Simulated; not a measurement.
# In3Tb, a composed functional: a self-consistent calculation at fixed positions

Program: an electronic-structure code (development build), plane waves with its own PAW datasets. The cell matches entry 2310952 of the Crystallography Open Database, at 1.016 times its volume per atom.

## Input

Lengths are in Å, energies in eV and positions fractional. Keys for the starting density, mixing and convergence are left out.

```yaml
crystal:
  lattice:
    - [4.61462352, 0.0, 0.0]
    - [0.0, 4.61462352, 0.0]
    - [0.0, 0.0, 4.61462352]
  atoms:
    - { symbol: In, position: [0.0, 0.5, 0.5] }
    - { symbol: In, position: [0.5, 0.0, 0.5] }
    - { symbol: In, position: [0.5, 0.5, 0.0] }
    - { symbol: Tb, position: [0.0, 0.0, 0.0] }
kpoints:
  mp_grid: { grid: [4, 4, 4], shift: [0.5, 0.5, 0.5] }
magnetization:
  spin_polarized: false
scf:
  occupations: { method: fermi_dirac, width: 0.141 }
  lower_state_search: "off"
hamiltonian:
  pseudopotentials: { kind: paw }
  xc: { exchange: { rpw86: 0.62, b88: 0.38 }, correlation: pbe }
basis:
  ecutwfc: 420
```

## Result

- Free energy: -26897.4486 eV per cell, -6724.3622 eV per atom (its zero depends on the PAW datasets)
- Energy extrapolated to zero smearing: -26896.8170 eV per cell
- Valence electrons: 58
- k-points at the start of the run: 4
- Spin: not polarised

Electrons near each atom are the smooth valence density's integral over a sphere (radii in Å: In 1.40, Tb 1.40). The spheres may overlap, only waves up to 11 Å⁻¹ are summed, and the values aren't ionic charges.

| Atom | Electrons |
|---|---|
| In 1 | 11.49 |
| In 2 | 11.49 |
| In 3 | 11.49 |
| Tb 4 | 16.92 |

Long-wave Fourier components of the smooth valence density, as its integral over the cell times exp(-iG·r), in electrons:

| h k l | d, Å | Re | Im |
|---|---|---|---|
| 0 0 1 | 4.615 | 4.95 | 0.00 |
| 0 1 0 | 4.615 | 4.95 | 0.00 |
| 1 0 0 | 4.615 | 4.95 | 0.00 |
| 0 1 1 | 3.263 | 4.20 | 0.00 |
| 0 1 -1 | 3.263 | 4.20 | 0.00 |
| 1 0 1 | 3.263 | 4.20 | 0.00 |
| 1 0 -1 | 3.263 | 4.20 | 0.00 |
| 1 1 0 | 3.263 | 4.20 | 0.00 |
| 1 -1 0 | 3.263 | 4.20 | 0.00 |
| 1 1 1 | 2.664 | 30.7 | 0.00 |
| 1 1 -1 | 2.664 | 30.7 | 0.00 |
| 1 -1 1 | 2.664 | 30.7 | 0.00 |
| 1 -1 -1 | 2.664 | 30.7 | 0.00 |
| 0 0 2 | 2.307 | 26.3 | 0.00 |

This state isn't known to be the ground state.
